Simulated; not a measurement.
# Sr2As8Rh12, r2SCAN: a self-consistent calculation at fixed positions

Program: an electronic-structure code (development build), plane waves with its own PAW datasets. The cell is a crystal's, with a point defect. It was generated, and needn't be a real material.

## Input

Lengths are in Å, energies in eV and positions fractional. Keys for the starting density, mixing and convergence are left out.

```yaml
crystal:
  lattice:
    - [7.236968, 0.002017, -0.000496]
    - [-3.616999, 6.264655, 3.835048]
    - [-0.000525, -2.3e-05, 7.669638]
  atoms:
    - { symbol: Sr, position: [0.002469, 0.996049, 0.006778] }
    - { symbol: Sr, position: [0.999591, 0.009235, 0.511939] }
    - { symbol: As, position: [0.804997, 0.182119, 0.149615] }
    - { symbol: As, position: [0.811576, 0.18792, 0.663874] }
    - { symbol: As, position: [0.371198, 0.184742, 0.148261] }
    - { symbol: As, position: [0.39329, 0.19205, 0.649553] }
    - { symbol: As, position: [0.808585, 0.628663, 0.425671] }
    - { symbol: As, position: [0.815039, 0.612658, 0.953443] }
    - { symbol: Rh, position: [0.53855, 0.474759, 0.260251] }
    - { symbol: Rh, position: [0.535919, 0.471695, 0.76464] }
    - { symbol: Rh, position: [0.92411, 0.473917, 0.269291] }
    - { symbol: Rh, position: [0.926943, 0.462471, 0.765187] }
    - { symbol: Rh, position: [0.539533, 0.065656, 0.467154] }
    - { symbol: As, position: [0.554498, 0.070003, 0.96445] }
    - { symbol: Rh, position: [0.341764, 0.663476, 0.156759] }
    - { symbol: As, position: [0.326939, 0.662773, 0.667252] }
    - { symbol: Rh, position: [0.205021, 0.789625, 0.358639] }
    - { symbol: Rh, position: [0.207996, 0.808543, 0.852406] }
    - { symbol: Rh, position: [0.603905, 0.797633, 0.349451] }
    - { symbol: Rh, position: [0.605643, 0.803007, 0.833009] }
    - { symbol: Rh, position: [0.218442, 0.414362, 0.043014] }
    - { symbol: Rh, position: [0.209658, 0.413587, 0.539897] }
kpoints:
  mp_grid: { grid: [3, 3, 3], shift: [0.0, 0.0, 0.0] }
magnetization:
  spin_polarized: false
scf:
  occupations: { method: fermi_dirac }
  lower_state_search: "off"
hamiltonian:
  pseudopotentials: { kind: paw }
  xc: r2scan
basis:
  ecutwfc: 500
```

## Result

- Free energy: -123017.8166 eV per cell, -5591.7189 eV per atom (its zero depends on the PAW datasets)
- Energy extrapolated to zero smearing: -123017.5183 eV per cell
- Valence electrons: 344
- k-points at the start of the run: 14
- Spin: not polarised

Electrons near each atom are the smooth valence density's integral over a sphere (radii in Å: Sr 1.40, As 1.40, Rh 1.40). The spheres may overlap, only waves up to 11 Å⁻¹ are summed, and the values aren't ionic charges.

| Atom | Electrons |
|---|---|
| Sr 1 | 8.22 |
| Sr 2 | 8.20 |
| As 3 | 14.43 |
| As 4 | 14.51 |
| As 5 | 14.38 |
| As 6 | 14.41 |
| As 7 | 14.51 |
| As 8 | 14.45 |
| Rh 9 | 16.48 |
| Rh 10 | 16.38 |
| Rh 11 | 16.40 |
| Rh 12 | 16.42 |
| Rh 13 | 16.38 |
| As 14 | 14.32 |
| Rh 15 | 16.79 |
| As 16 | 14.69 |
| Rh 17 | 16.48 |
| Rh 18 | 16.52 |
| Rh 19 | 16.57 |
| Rh 20 | 16.54 |
| Rh 21 | 16.53 |
| Rh 22 | 16.48 |

Long-wave Fourier components of the smooth valence density, as its integral over the cell times exp(-iG·r), in electrons:

| h k l | d, Å | Re | Im |
|---|---|---|---|
| 0 0 1 | 6.542 | 0.09 | -1.39 |
| 0 1 1 | 6.542 | 2.19 | 3.28 |
| 1 0 0 | 6.269 | -37.1 | -4.06 |
| 0 1 0 | 6.266 | -38.3 | 12.3 |
| 1 -1 0 | 6.266 | -33.0 | 11.0 |
| 1 -1 -1 | 5.264 | 3.13 | 2.80 |
| 1 0 1 | 5.263 | 1.33 | 0.17 |
| 1 0 -1 | 4.031 | 0.96 | -0.33 |
| 1 1 1 | 4.031 | 4.03 | 1.72 |
| 1 -2 -1 | 4.030 | -3.41 | 0.38 |
| 1 -1 1 | 4.029 | -0.11 | -3.37 |
| 0 1 2 | 3.835 | -33.9 | -3.49 |
| 0 1 -1 | 3.668 | -5.04 | -3.97 |
| 0 2 1 | 3.668 | -4.84 | -0.99 |

This state isn't known to be the ground state.
